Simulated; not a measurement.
# Ge2Ru2Cl, a composed functional: a self-consistent calculation at fixed positions

Program: an electronic-structure code (development build), plane waves with its own PAW datasets. The cell is a known structure type with other elements put in, then strained and with its atoms displaced. It was generated, and needn't be a real material.

## Input

Lengths are in Å, energies in eV and positions fractional. Keys for the starting density, mixing and convergence are left out.

```yaml
crystal:
  lattice:
    - [-0.001713, 4.155333, 0.005966]
    - [4.148205, -0.001713, -0.003925]
    - [2.077823, 2.069853, -4.839105]
  atoms:
    - { symbol: Ge, position: [0.338931, 0.357966, 0.237509] }
    - { symbol: Ge, position: [0.606948, 0.609929, 0.74709] }
    - { symbol: Ru, position: [0.740505, 0.251312, 0.484953] }
    - { symbol: Ru, position: [0.273594, 0.744696, 0.504112] }
    - { symbol: Cl, position: [0.987298, 0.005316, 0.006209] }
kpoints:
  mp_grid: { grid: [5, 5, 4], shift: [0.0, 0.5, 0.0] }
magnetization:
  spin_polarized: false
scf:
  occupations: { method: fermi_dirac }
  lower_state_search: "off"
hamiltonian:
  pseudopotentials: { kind: paw }
  xc: { exchange: pbe, correlation: pbe }
basis:
  ecutwfc: 420
```

## Result

- Free energy: -21425.0423 eV per cell, -4285.0085 eV per atom (its zero depends on the PAW datasets)
- Energy extrapolated to zero smearing: -21424.9536 eV per cell
- Valence electrons: 67
- k-points at the start of the run: 51
- Spin: not polarised

Electrons near each atom are the smooth valence density's integral over a sphere (radii in Å: Ge 1.40, Ru 1.40, Cl 1.28). The spheres may overlap, only waves up to 11 Å⁻¹ are summed, and the values aren't ionic charges.

| Atom | Electrons |
|---|---|
| Ge 1 | 13.49 |
| Ge 2 | 13.59 |
| Ru 3 | 15.35 |
| Ru 4 | 15.36 |
| Cl 5 | 6.09 |

Long-wave Fourier components of the smooth valence density, as its integral over the cell times exp(-iG·r), in electrons:

| h k l | d, Å | Re | Im |
|---|---|---|---|
| 0 0 1 | 4.840 | -19.9 | -1.05 |
| 1 0 0 | 3.822 | -12.2 | -1.98 |
| 0 1 1 | 3.816 | -12.1 | -2.72 |
| 1 0 1 | 3.814 | -7.93 | -3.46 |
| 0 1 0 | 3.810 | -11.1 | -1.69 |
| 1 -1 0 | 2.937 | 3.57 | 2.79 |
| 1 1 1 | 2.934 | 2.63 | 6.00 |
| 1 0 -1 | 2.552 | 16.1 | 1.86 |
| 0 1 2 | 2.549 | 15.6 | 2.12 |
| 1 0 2 | 2.545 | 9.54 | 2.82 |
| 0 1 -1 | 2.545 | 16.1 | 0.63 |
| 1 -1 -1 | 2.515 | 18.2 | -1.10 |
| 1 1 0 | 2.510 | 17.5 | -0.73 |
| 1 1 2 | 2.509 | 20.2 | 1.22 |

This state isn't known to be the ground state.
